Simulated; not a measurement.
# RhMn3N, PBE with spin-orbit coupling: a self-consistent calculation at fixed positions

Program: an electronic-structure code (development build), plane waves with its own PAW datasets. The cell is strained, with displaced atoms. It was generated, and needn't be a real material.

## Input

Lengths are in Å, energies in eV and positions fractional. Keys for the starting density, mixing and convergence are left out.

```yaml
crystal:
  lattice:
    - [4.007729, 0.009208, 0.035313]
    - [0.009208, 3.990694, -0.055025]
    - [0.035313, -0.055025, 3.933086]
  atoms:
    - { symbol: Rh, position: [0.98834, 0.952249, 0.97528], spin: 1, spin_axis: [0.00898, -0.01399, 0.99986] }
    - { symbol: Mn, position: [0.979916, 0.48274, 0.527893], spin: -4.5, spin_axis: [0.00898, -0.01399, 0.99986] }
    - { symbol: Mn, position: [0.497295, 0.993615, 0.522194], spin: 4.5, spin_axis: [0.00898, -0.01399, 0.99986] }
    - { symbol: Mn, position: [0.505067, 0.499158, 0.014962], spin: -4.5, spin_axis: [0.00898, -0.01399, 0.99986] }
    - { symbol: "N", position: [0.456948, 0.548512, 0.514117] }
kpoints:
  mp_grid: { grid: [5, 5, 5], shift: [0.5, 0.0, 0.0] }
magnetization:
  noncollinear: true
  spin_orbit: true
scf:
  occupations: { method: fermi_dirac }
hamiltonian:
  pseudopotentials: { kind: paw_fr }
  xc: pbe
basis:
  ecutwfc: 420
```

## Result

- Free energy: -18486.5245 eV per cell, -3697.3049 eV per atom (its zero depends on the PAW datasets)
- Energy extrapolated to zero smearing: -18486.4655 eV per cell
- Valence electrons: 67
- k-points at the start of the run: 125
- Spin: spinor wavefunctions
- Total spin moment of the cell: about (0.1, 0.0, -0.4) μB

Electrons near each atom are the smooth valence density's integral over a sphere (radii in Å: Rh 1.40, Mn 1.40, N 1.02). The spheres may overlap, only waves up to 11 Å⁻¹ are summed, and the values aren't ionic charges. The spin moments are the program's own, under a smooth weight round each atom that overlaps its neighbours', so an atom can show some of a neighbour's spin and they needn't add up to the total.

| Atom | Electrons | Spin moment (x, y, z), μB |
|---|---|---|
| Rh 1 | 16.22 | 0.02, 0.00, -0.04 |
| Mn 2 | 14.72 | 1.07, 1.68, -2.02 |
| Mn 3 | 14.91 | -0.37, -2.60, -0.85 |
| Mn 4 | 14.75 | -0.59, 0.92, 2.55 |
| N 5 | 5.16 | -0.01, -0.06, -0.03 |

Long-wave Fourier components of the smooth valence density, as its integral over the cell times exp(-iG·r), in electrons:

| h k l | d, Å | Re | Im |
|---|---|---|---|
| 1 0 0 | 4.007 | -2.90 | 1.59 |
| 0 1 0 | 3.990 | -3.26 | 4.18 |
| 0 0 1 | 3.932 | -2.81 | 4.98 |
| 0 1 -1 | 2.840 | 3.00 | 0.76 |
| 1 1 0 | 2.834 | 2.94 | 0.43 |
| 1 0 1 | 2.832 | 3.05 | 3.45 |
| 1 -1 0 | 2.820 | 2.55 | -0.81 |
| 1 0 -1 | 2.782 | 3.37 | -1.72 |
| 0 1 1 | 2.762 | 2.02 | 4.34 |
| 1 -1 1 | 2.327 | 31.4 | -5.72 |
| 1 1 -1 | 2.307 | 30.0 | 7.27 |
| 1 1 1 | 2.291 | 29.7 | 3.15 |
| 1 -1 -1 | 2.257 | 30.2 | -1.46 |
| 2 0 0 | 2.004 | 30.6 | 3.72 |

This state isn't known to be the ground state.
